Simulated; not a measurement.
# TbPd2Si2BaPHSn, PBE: a self-consistent calculation at fixed positions

Program: an electronic-structure code (development build), plane waves with its own PAW datasets. The cell is a stack of two films. It was generated, and needn't be a real material.

## Input

Lengths are in Å, energies in eV and positions fractional. Keys for the starting density, mixing and convergence are left out.

```yaml
crystal:
  lattice:
    - [6.67447, -0.024772, -0.029245]
    - [0.491225, 4.257214, 0.001258]
    - [-0.030067, 0.005648, 6.808409]
  atoms:
    - { symbol: Tb, position: [0.190757, 0.334738, 0.211295] }
    - { symbol: Pd, position: [0.604159, 0.185338, 0.117082] }
    - { symbol: Pd, position: [0.783107, 0.568936, 0.305107] }
    - { symbol: Si, position: [0.480681, 0.697673, 0.260168] }
    - { symbol: Si, position: [0.895297, 0.005886, 0.164578] }
    - { symbol: Ba, position: [0.937161, 0.444338, 0.858824] }
    - { symbol: P, position: [0.479913, 0.440664, 0.52329] }
    - { symbol: H, position: [0.808312, 0.436737, 0.528209] }
    - { symbol: Sn, position: [0.367028, 0.930942, 0.684779] }
kpoints:
  mp_grid: { grid: [3, 4, 3], shift: [0.0, 0.0, 0.0] }
magnetization:
  spin_polarized: false
scf:
  occupations: { method: fermi_dirac }
  lower_state_search: "off"
hamiltonian:
  pseudopotentials: { kind: paw }
  xc: pbe
basis:
  ecutwfc: 420
```

## Result

- Free energy: -37899.2214 eV per cell, -4211.0246 eV per atom (its zero depends on the PAW datasets)
- Energy extrapolated to zero smearing: -37898.7975 eV per cell
- Valence electrons: 93
- k-points at the start of the run: 19
- Spin: not polarised

Electrons near each atom are the smooth valence density's integral over a sphere (radii in Å: Tb 1.40, Pd 1.40, Si 1.40, Ba 1.40, P 1.39, H 0.66, Sn 1.40). The spheres may overlap, only waves up to 11 Å⁻¹ are summed, and the values aren't ionic charges.

| Atom | Electrons |
|---|---|
| Tb 1 | 17.14 |
| Pd 2 | 17.78 |
| Pd 3 | 18.00 |
| Si 4 | 4.35 |
| Si 5 | 4.26 |
| Ba 6 | 7.51 |
| P 7 | 4.82 |
| H 8 | 0.69 |
| Sn 9 | 12.26 |

Long-wave Fourier components of the smooth valence density, as its integral over the cell times exp(-iG·r), in electrons:

| h k l | d, Å | Re | Im |
|---|---|---|---|
| 0 0 1 | 6.808 | 7.19 | -30.7 |
| 1 0 0 | 6.633 | -8.85 | 6.07 |
| 1 0 -1 | 4.772 | -10.6 | 5.90 |
| 1 0 1 | 4.730 | 14.8 | 1.22 |
| 0 1 0 | 4.259 | -12.5 | -16.6 |
| 1 1 0 | 3.780 | -19.8 | -8.22 |
| 0 1 1 | 3.613 | -10.5 | 2.25 |
| 0 1 -1 | 3.608 | 18.7 | -32.6 |
| 1 -1 0 | 3.416 | -9.77 | -11.0 |
| 0 0 2 | 3.404 | -26.0 | -15.2 |
| 2 0 0 | 3.317 | -12.1 | -1.07 |
| 1 1 -1 | 3.310 | -10.2 | 3.69 |
| 1 1 1 | 3.299 | 9.65 | 25.4 |
| 1 -1 -1 | 3.060 | -6.36 | 17.5 |

This state isn't known to be the ground state.
